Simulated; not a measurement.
# Co4Gd4Tl2, PBE: a self-consistent calculation at fixed positions

Program: an electronic-structure code (development build), plane waves with its own PAW datasets. The cell is a known structure type with other elements put in, at an estimated volume. It was generated, and needn't be a real material.

## Input

Lengths are in Å, energies in eV and positions fractional. Keys for the starting density, mixing and convergence are left out.

```yaml
crystal:
  lattice:
    - [5.0410432, 2.94686893, 0.0]
    - [5.0410432, -2.94686893, 0.0]
    - [1.95691223, 0.0, -7.91345461]
  atoms:
    - { symbol: Co, position: [0.28106, 0.99858, 0.99405] }
    - { symbol: Co, position: [0.00142, 0.71894, 0.50595] }
    - { symbol: Co, position: [0.71894, 0.00142, 0.00595] }
    - { symbol: Co, position: [0.99858, 0.28106, 0.49405] }
    - { symbol: Gd, position: [0.50019, 0.20831, 0.64571] }
    - { symbol: Gd, position: [0.79169, 0.49981, 0.85429] }
    - { symbol: Gd, position: [0.49981, 0.79169, 0.35429] }
    - { symbol: Gd, position: [0.20831, 0.50019, 0.14571] }
    - { symbol: Tl, position: [0.1252, 0.8748, 0.75] }
    - { symbol: Tl, position: [0.8748, 0.1252, 0.25] }
kpoints:
  mp_grid: { grid: [4, 4, 3], shift: [0.0, 0.0, 0.0] }
magnetization:
  spin_polarized: true
scf:
  occupations: { method: cold, width: 0.0554 }
hamiltonian:
  pseudopotentials: { kind: paw }
  xc: pbe
basis:
  ecutwfc: 420
```

## Result

- Free energy: -80722.2895 eV per cell, -8072.2290 eV per atom (its zero depends on the PAW datasets)
- Energy extrapolated to zero smearing: -80722.2883 eV per cell
- Valence electrons: 166
- k-points at the start of the run: 26 (the crystal's symmetry wasn't imposed)
- Spin: collinear
- Total spin moment of the cell: about 0.0 μB

Electrons near each atom are the smooth valence density's integral over a sphere (radii in Å: Co 1.39, Gd 1.40, Tl 1.40). The spheres may overlap, only waves up to 11 Å⁻¹ are summed, and the values aren't ionic charges. The spin moments are the program's own, from other spheres that don't overlap.

| Atom | Electrons | Spin moment, μB |
|---|---|---|
| Co 1 | 16.41 | 0.95 |
| Co 2 | 16.41 | -0.96 |
| Co 3 | 16.41 | 0.95 |
| Co 4 | 16.41 | -0.96 |
| Gd 5 | 15.67 | 7.05 |
| Gd 6 | 15.67 | -7.05 |
| Gd 7 | 15.67 | 7.05 |
| Gd 8 | 15.67 | -7.05 |
| Tl 9 | 11.48 | 0.00 |
| Tl 10 | 11.48 | 0.00 |

Long-wave Fourier components of the smooth valence density, as its integral over the cell times exp(-iG·r), in electrons:

| h k l | d, Å | Re | Im |
|---|---|---|---|
| 0 1 0 | 5.049 | 17.7 | 0.00 |
| 1 0 0 | 5.049 | 17.7 | 0.00 |
| 1 1 0 | 4.894 | -5.72 | 0.00 |
| 0 1 1 | 4.518 | 20.6 | 0.00 |
| 1 0 1 | 4.518 | -20.6 | 0.00 |
| 0 1 -1 | 4.036 | 8.63 | 0.00 |
| 1 0 -1 | 4.036 | -8.64 | 0.00 |
| 0 0 2 | 3.957 | 25.9 | 0.00 |
| 1 1 2 | 3.517 | 24.8 | 0.00 |
| 0 1 2 | 3.320 | -4.34 | 0.00 |
| 1 0 2 | 3.320 | -4.34 | 0.00 |
| 1 -1 0 | 2.947 | -20.9 | 0.00 |
| 0 1 -2 | 2.942 | 31.5 | 0.00 |
| 1 0 -2 | 2.942 | 31.5 | 0.00 |

A later search on this cell and these settings reached a state 6.4 meV per atom lower, so the state above isn't the ground state.
